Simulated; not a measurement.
# V2O4, a composed functional: a self-consistent calculation at fixed positions

Program: an electronic-structure code (development build), plane waves with its own PAW datasets. The cell is a slab in vacuum. It was generated, and needn't be a real material.

## Input

Lengths are in Å, energies in eV and positions fractional. Keys for the starting density, mixing and convergence are left out.

```yaml
crystal:
  lattice:
    - [4.640286, 0.0, 0.0]
    - [-0.156621, -4.701117, 0.0]
    - [0.0, 0.0, 18.6354991]
  atoms:
    - { symbol: V, position: [0.99768, 0.9975, 0.54388128] }
    - { symbol: V, position: [0.50168, 0.487279, 0.45913422] }
    - { symbol: O, position: [0.672927, 0.686732, 0.53333124] }
    - { symbol: O, position: [0.238776, 0.794672, 0.45611872] }
    - { symbol: O, position: [0.279754, 0.290916, 0.5434078] }
    - { symbol: O, position: [0.795002, 0.157923, 0.45709674] }
kpoints:
  mp_grid: { grid: [4, 4, 1], shift: [0.5, 0.0, 0.0] }
magnetization:
  spin_polarized: false
scf:
  occupations: { method: fermi_dirac }
  lower_state_search: "off"
hamiltonian:
  pseudopotentials: { kind: paw }
  xc: { exchange: r2scan, correlation: pbe }
efield:
  axis: 3
  dipole_correction: true
basis:
  ecutwfc: 500
```

## Result

- Free energy: -8103.4781 eV per cell, -1350.5797 eV per atom (its zero depends on the PAW datasets)
- Energy extrapolated to zero smearing: -8103.3458 eV per cell
- Valence electrons: 50
- k-points at the start of the run: 8
- Spin: not polarised

Electrons near each atom are the smooth valence density's integral over a sphere (radii in Å: V 1.40, O 0.95). The spheres may overlap, only waves up to 11 Å⁻¹ are summed, and the values aren't ionic charges.

| Atom | Electrons |
|---|---|
| V 1 | 12.08 |
| V 2 | 12.31 |
| O 3 | 5.61 |
| O 4 | 5.53 |
| O 5 | 5.59 |
| O 6 | 5.53 |

Long-wave Fourier components of the smooth valence density, as its integral over the cell times exp(-iG·r), in electrons:

| h k l | d, Å | Re | Im |
|---|---|---|---|
| 0 0 1 | 18.636 | -47.8 | -0.16 |
| 0 0 2 | 9.318 | 41.5 | 0.29 |
| 0 0 3 | 6.212 | -32.3 | -0.38 |
| 0 1 0 | 4.701 | 1.08 | -0.24 |
| 0 0 4 | 4.659 | 21.4 | 0.40 |
| 1 0 0 | 4.638 | -1.58 | -0.49 |
| 0 1 1 | 4.558 | -0.56 | 3.24 |
| 0 1 -1 | 4.558 | -1.33 | -2.92 |
| 1 0 1 | 4.500 | 1.95 | 4.16 |
| 1 0 -1 | 4.500 | 1.25 | -3.40 |
| 0 1 2 | 4.197 | -0.10 | -5.75 |
| 0 1 -2 | 4.197 | 1.24 | 5.84 |
| 1 0 2 | 4.152 | -2.27 | -7.19 |
| 1 0 -2 | 4.152 | -1.02 | 7.03 |

This state isn't known to be the ground state.
